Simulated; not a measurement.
# ScF3Mo, PBE with spin-orbit coupling: a self-consistent calculation at fixed positions

Program: an electronic-structure code (development build), plane waves with its own PAW datasets. The cell is a crystal's, with a point defect. It was generated, and needn't be a real material.

## Input

Lengths are in Å, energies in eV and positions fractional. Keys for the starting density, mixing and convergence are left out.

```yaml
crystal:
  lattice:
    - [4.49502, 0.10166, -0.045137]
    - [0.134996, 4.387287, -0.0009]
    - [-0.011048, 0.032483, 4.440251]
  atoms:
    - { symbol: Sc, position: [0.99496, 0.015551, 0.008583] }
    - { symbol: F, position: [0.508192, 0.277993, 0.74081] }
    - { symbol: F, position: [0.729554, 0.487561, 0.275791] }
    - { symbol: F, position: [0.277722, 0.725857, 0.48881] }
    - { symbol: Mo, position: [0.535714, 0.977407, 0.534416], spin: 2, spin_axis: [-0.00249, 0.00732, 0.99997] }
kpoints:
  mp_grid: { grid: [4, 4, 4], shift: [0.0, 0.0, 0.0] }
magnetization:
  noncollinear: true
  spin_orbit: true
scf:
  occupations: { method: fermi_dirac }
hamiltonian:
  pseudopotentials: { kind: paw_fr }
  xc: pbe
basis:
  ecutwfc: 420
```

## Result

- Free energy: -9513.4173 eV per cell, -1902.6835 eV per atom (its zero depends on the PAW datasets)
- Energy extrapolated to zero smearing: -9513.3809 eV per cell
- Valence electrons: 46
- k-points at the start of the run: 64
- Spin: spinor wavefunctions, with every site's spin moment under 0.01 μB

Electrons near each atom are the smooth valence density's integral over a sphere (radii in Å: Sc 1.40, F 0.96, Mo 1.40). The spheres may overlap, only waves up to 11 Å⁻¹ are summed, and the values aren't ionic charges.

| Atom | Electrons |
|---|---|
| Sc 1 | 9.28 |
| F 2 | 6.97 |
| F 3 | 6.63 |
| F 4 | 6.92 |
| Mo 5 | 14.53 |

Long-wave Fourier components of the smooth valence density, as its integral over the cell times exp(-iG·r), in electrons:

| h k l | d, Å | Re | Im |
|---|---|---|---|
| 1 0 0 | 4.490 | -10.1 | 3.24 |
| 0 0 1 | 4.440 | -9.67 | 1.21 |
| 0 1 0 | 4.383 | 10.1 | 0.27 |
| 1 1 0 | 3.224 | 6.37 | 0.06 |
| 1 0 -1 | 3.177 | 10.8 | 9.86 |
| 1 0 1 | 3.137 | 19.6 | -3.64 |
| 0 1 1 | 3.131 | 5.44 | -0.70 |
| 0 1 -1 | 3.107 | -4.32 | -12.7 |
| 1 -1 0 | 3.056 | -4.98 | -5.49 |
| 1 1 -1 | 2.613 | 16.6 | 1.59 |
| 1 1 1 | 2.604 | -3.01 | -2.34 |
| 1 -1 -1 | 2.534 | 16.1 | -1.19 |
| 1 -1 1 | 2.501 | 15.1 | -2.70 |
| 2 0 0 | 2.245 | 5.40 | -1.79 |

This state isn't known to be the ground state.
